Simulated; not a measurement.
# S6Nb2In, a composed functional: a self-consistent calculation at fixed positions

Program: an electronic-structure code (development build), plane waves with its own PAW datasets. The cell is a crystal's, with a point defect. It was generated, and needn't be a real material.

## Input

Lengths are in Å, energies in eV and positions fractional. Keys for the starting density, mixing and convergence are left out.

```yaml
crystal:
  lattice:
    - [6.945173, -0.008255, 0.073951]
    - [-3.479736, 5.652698, -0.096206]
    - [-3.413083, 1.829744, 5.584139]
  atoms:
    - { symbol: S, position: [0.807599, 0.738212, 0.68066] }
    - { symbol: S, position: [0.290094, 0.274578, 0.830801] }
    - { symbol: S, position: [0.654394, 0.212898, 0.730022] }
    - { symbol: S, position: [0.208743, 0.219889, 0.260436] }
    - { symbol: S, position: [0.795961, 0.676415, 0.308947] }
    - { symbol: S, position: [0.331006, 0.845051, 0.182825] }
    - { symbol: Nb, position: [0.990663, 0.991821, 0.994745] }
    - { symbol: Nb, position: [0.473422, 0.454, 0.502881] }
    - { symbol: In, position: [0.759852, 0.239815, 0.229318] }
kpoints:
  mp_grid: { grid: [2, 2, 2], shift: [0, 0, 0] }
magnetization:
  spin_polarized: false
scf:
  occupations: { method: fermi_dirac }
hamiltonian:
  pseudopotentials: { kind: paw }
  xc:
    exchange: pbe
    correlation: pbe
    exx: { coeff: 0.314, omega: 0.158 }
total_charge: 1
basis:
  ecutwfc: 420
```

## Result

The hybrid ran on the mesh above. Its free energy and density were then corrected to a 3×4×3 mesh, by adding the change that a PBE run showed between the two meshes.

- Free energy: -20135.8521 eV per cell, -2237.3169 eV per atom (its zero depends on the PAW datasets)
- Valence electrons: 74
- k-points at the start of the run: 8
- Spin: not polarised

Electrons near each atom are the smooth valence density's integral over a sphere (radii in Å: S 1.32, Nb 1.40, In 1.40). The spheres may overlap, only waves up to 11 Å⁻¹ are summed, and the values aren't ionic charges.

| Atom | Electrons |
|---|---|
| S 1 | 5.32 |
| S 2 | 5.33 |
| S 3 | 5.50 |
| S 4 | 5.50 |
| S 5 | 5.18 |
| S 6 | 5.19 |
| Nb 7 | 11.10 |
| Nb 8 | 11.64 |
| In 9 | 11.04 |

Long-wave Fourier components of the smooth valence density, as its integral over the cell times exp(-iG·r), in electrons:

| h k l | d, Å | Re | Im |
|---|---|---|---|
| 0 0 1 | 5.639 | 0.92 | -10.3 |
| 1 0 0 | 5.593 | -1.24 | 8.89 |
| 1 -1 -1 | 5.538 | -5.95 | -7.57 |
| 0 1 0 | 5.391 | 2.45 | -13.7 |
| 1 -1 0 | 4.919 | 16.7 | -6.92 |
| 1 0 -1 | 4.827 | 14.2 | -0.88 |
| 0 1 1 | 4.653 | 16.4 | -2.72 |
| 2 -1 -1 | 3.472 | 17.4 | -2.34 |
| 1 0 1 | 3.452 | 16.3 | -4.59 |
| 0 1 -1 | 3.419 | 19.0 | 0.63 |
| 1 -1 -2 | 3.395 | 19.0 | -5.85 |
| 1 -2 -1 | 3.313 | 15.4 | -5.01 |
| 1 1 0 | 3.307 | 13.8 | 3.51 |
| 2 -1 0 | 2.985 | 5.74 | -7.96 |

This state isn't known to be the ground state.
